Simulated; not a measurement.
# SnF2N2H4, PBE: a self-consistent calculation at fixed positions

Program: an electronic-structure code (development build), plane waves with its own PAW datasets. The cell matches entry 1519014 of the Crystallography Open Database, at 1.039 times its volume per atom.

## Input

Lengths are in Å, energies in eV and positions fractional. Keys for the starting density, mixing and convergence are left out.

```yaml
crystal:
  lattice:
    - [0.0, 3.301677, 0.0]
    - [5.433683, -1.650839, 0.0]
    - [1.387409, 0.0, -4.93159]
  atoms:
    - { symbol: Sn, position: [0.0, 0.0, 0.0] }
    - { symbol: F, position: [0.8812, 0.7624, 0.7537] }
    - { symbol: F, position: [0.1188, 0.2376, 0.2463] }
    - { symbol: "N", position: [0.6067, 0.2134, 0.7706] }
    - { symbol: "N", position: [0.3933, 0.7866, 0.2294] }
    - { symbol: H, position: [0.61, 0.22, 0.566] }
    - { symbol: H, position: [0.39, 0.78, 0.434] }
    - { symbol: H, position: [0.701, 0.402, 0.7762] }
    - { symbol: H, position: [0.299, 0.598, 0.2238] }
kpoints:
  mp_grid: { grid: [6, 4, 4], shift: [0.0, 0.5, 0.5] }
magnetization:
  spin_polarized: false
scf:
  occupations: { method: fermi_dirac }
  lower_state_search: "off"
hamiltonian:
  pseudopotentials: { kind: paw }
  xc: pbe
basis:
  ecutwfc: 420
```

## Result

- Free energy: -8475.5836 eV per cell, -941.7315 eV per atom (its zero depends on the PAW datasets)
- Energy extrapolated to zero smearing: -8475.5836 eV per cell
- Valence electrons: 42
- k-points at the start of the run: 48
- Spin: not polarised

Electrons near each atom are the smooth valence density's integral over a sphere (radii in Å: Sn 1.40, F 0.96, N 1.02, H 0.66). The spheres may overlap, only waves up to 11 Å⁻¹ are summed, and the values aren't ionic charges.

| Atom | Electrons |
|---|---|
| Sn 1 | 12.57 |
| F 2 | 6.71 |
| F 3 | 6.71 |
| N 4 | 5.31 |
| N 5 | 5.31 |
| H 6 | 0.91 |
| H 7 | 0.91 |
| H 8 | 0.92 |
| H 9 | 0.92 |

Long-wave Fourier components of the smooth valence density, as its integral over the cell times exp(-iG·r), in electrons:

| h k l | d, Å | Re | Im |
|---|---|---|---|
| 0 1 0 | 5.231 | 13.3 | 0.00 |
| 0 0 1 | 4.932 | 11.2 | 0.00 |
| 0 1 1 | 4.201 | 6.93 | 0.00 |
| 0 1 -1 | 3.184 | 11.4 | 0.00 |
| 1 0 0 | 3.149 | 9.79 | 0.00 |
| 1 -1 0 | 3.149 | 9.79 | 0.00 |
| 1 0 1 | 2.758 | -4.66 | 0.00 |
| 1 -1 -1 | 2.758 | -4.66 | 0.00 |
| 0 2 1 | 2.623 | 7.60 | 0.00 |
| 0 2 0 | 2.615 | -9.00 | 0.00 |
| 1 0 -1 | 2.561 | 18.7 | 0.00 |
| 1 -1 1 | 2.561 | 18.7 | 0.00 |
| 0 1 2 | 2.508 | 6.20 | 0.00 |
| 0 0 2 | 2.466 | -8.79 | 0.00 |

This state isn't known to be the ground state.
